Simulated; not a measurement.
# K3OAu, r2SCAN: a self-consistent calculation at fixed positions

Program: an electronic-structure code (development build), plane waves with its own PAW datasets. The cell is a crystal's, with a point defect. It was generated, and needn't be a real material.

## Input

Lengths are in Å, energies in eV and positions fractional. Keys for the starting density, mixing and convergence are left out.

```yaml
crystal:
  lattice:
    - [5.44817, 0.027702, 0.013681]
    - [0.027702, 5.282122, 0.002382]
    - [0.013681, 0.002382, 5.471926]
  atoms:
    - { symbol: K, position: [0.012898, 0.965584, 0.995945] }
    - { symbol: O, position: [0.469067, 0.46773, 0.480396] }
    - { symbol: K, position: [0.516002, 0.544428, 0.004271] }
    - { symbol: K, position: [0.034798, 0.524187, 0.438814] }
    - { symbol: Au, position: [0.516046, 0.972769, 0.499556] }
kpoints:
  mp_grid: { grid: [4, 4, 4], shift: [0.5, 0.5, 0.5] }
magnetization:
  spin_polarized: false
scf:
  occupations: { method: gaussian, width: 0.0899 }
  lower_state_search: "off"
hamiltonian:
  pseudopotentials: { kind: paw }
  xc: r2scan
basis:
  ecutwfc: 500
```

## Result

- Free energy: -18358.0937 eV per cell, -3671.6187 eV per atom (its zero depends on the PAW datasets)
- Energy extrapolated to zero smearing: -18358.0865 eV per cell
- Valence electrons: 52
- k-points at the start of the run: 32
- Spin: not polarised

Electrons near each atom are the smooth valence density's integral over a sphere (radii in Å: K 1.40, O 0.95, Au 1.40). The spheres may overlap, only waves up to 11 Å⁻¹ are summed, and the values aren't ionic charges.

| Atom | Electrons |
|---|---|
| K 1 | 7.82 |
| O 2 | 5.44 |
| K 3 | 7.86 |
| K 4 | 7.90 |
| Au 5 | 17.67 |

Long-wave Fourier components of the smooth valence density, as the integral over the cell of the density times exp(-iG·r), in electrons:

| h k l | d, Å | Re | Im |
|---|---|---|---|
| 0 0 1 | 5.472 | -14.6 | -3.46 |
| 1 0 0 | 5.448 | -15.1 | -0.85 |
| 0 1 0 | 5.282 | 3.35 | 6.15 |
| 1 0 1 | 3.870 | 13.0 | -0.35 |
| 1 0 -1 | 3.851 | 14.1 | 2.14 |
| 1 1 0 | 3.812 | -3.25 | 1.77 |
| 0 1 1 | 3.802 | -2.89 | 3.85 |
| 0 1 -1 | 3.799 | -3.35 | -2.40 |
| 1 -1 0 | 3.773 | -2.58 | 3.44 |
| 1 1 1 | 3.134 | 23.3 | -2.55 |
| 1 1 -1 | 3.122 | 21.5 | -5.25 |
| 1 -1 1 | 3.110 | 22.1 | -2.72 |
| 1 -1 -1 | 3.102 | 21.7 | -5.54 |
| 0 0 2 | 2.736 | 27.2 | 4.31 |

This state isn't known to be the ground state.
